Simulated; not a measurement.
# ReO6Sr2Hg, r2SCANh: a self-consistent calculation at fixed positions

Program: an electronic-structure code (development build), plane waves with its own PAW datasets. The cell is a known structure type with other elements put in, at an estimated volume. It was generated, and needn't be a real material.

## Input

Lengths are in Å, energies in eV and positions fractional. Keys for the starting density, mixing and convergence are left out.

```yaml
crystal:
  lattice:
    - [0.0, 5.794712, 0.0]
    - [5.794712, 0.0, 0.0]
    - [2.897356, 2.897356, -4.157785]
  atoms:
    - { symbol: Re, position: [0.5, 0.5, 0.0] }
    - { symbol: O, position: [0.257, 0.257, 0.486] }
    - { symbol: O, position: [0.743, 0.743, 0.514] }
    - { symbol: O, position: [0.2238, 0.2934, 0.0] }
    - { symbol: O, position: [0.2934, 0.7762, 0.0] }
    - { symbol: O, position: [0.7762, 0.7066, 0.0] }
    - { symbol: O, position: [0.7066, 0.2238, 0.0] }
    - { symbol: Sr, position: [0.75, 0.25, 0.5] }
    - { symbol: Sr, position: [0.25, 0.75, 0.5] }
    - { symbol: Hg, position: [0.0, 0.0, 0.0] }
kpoints:
  mp_grid: { grid: [2, 2, 3], shift: [0, 0, 0] }
magnetization:
  spin_polarized: false
scf:
  occupations: { method: fermi_dirac }
hamiltonian:
  pseudopotentials: { kind: paw }
  xc: r2scanh
basis:
  ecutwfc: 500
```

## Result

The hybrid ran on the mesh above. Its free energy and density were then corrected to a 4×4×4 mesh, by adding the change that an r2SCAN run showed between the two meshes.

- Free energy: -35228.7810 eV per cell, -3522.8781 eV per atom (its zero depends on the PAW datasets)
- Valence electrons: 91
- k-points at the start of the run: 8
- Spin: not polarised

Electrons near each atom are the smooth valence density's integral over a sphere (radii in Å: Re 1.40, O 0.95, Sr 1.40, Hg 1.40). The spheres may overlap, only waves up to 11 Å⁻¹ are summed, and the values aren't ionic charges.

| Atom | Electrons |
|---|---|
| Re 1 | 13.93 |
| O 2 | 5.71 |
| O 3 | 5.71 |
| O 4 | 5.72 |
| O 5 | 5.72 |
| O 6 | 5.72 |
| O 7 | 5.72 |
| Sr 8 | 7.95 |
| Sr 9 | 7.95 |
| Hg 10 | 18.97 |

Long-wave Fourier components of the smooth valence density, as its integral over the cell times exp(-iG·r), in electrons:

| h k l | d, Å | Re | Im |
|---|---|---|---|
| 0 1 0 | 4.754 | 3.39 | 0.00 |
| 0 1 1 | 4.754 | 3.39 | 0.00 |
| 1 0 0 | 4.754 | 3.39 | 0.00 |
| 1 0 1 | 4.754 | 3.39 | 0.00 |
| 0 0 1 | 4.158 | 23.7 | 0.00 |
| 1 1 1 | 4.098 | 22.7 | 0.00 |
| 1 -1 0 | 4.098 | 22.6 | 0.00 |
| 1 1 0 | 2.918 | 19.2 | 0.00 |
| 1 1 2 | 2.918 | 19.2 | 0.00 |
| 1 -1 1 | 2.918 | 19.2 | 0.00 |
| 1 -1 -1 | 2.918 | 19.2 | 0.00 |
| 0 2 1 | 2.897 | 21.6 | 0.00 |
| 2 0 1 | 2.897 | 21.6 | 0.00 |
| 0 1 2 | 2.501 | 4.41 | 0.00 |

This state isn't known to be the ground state.
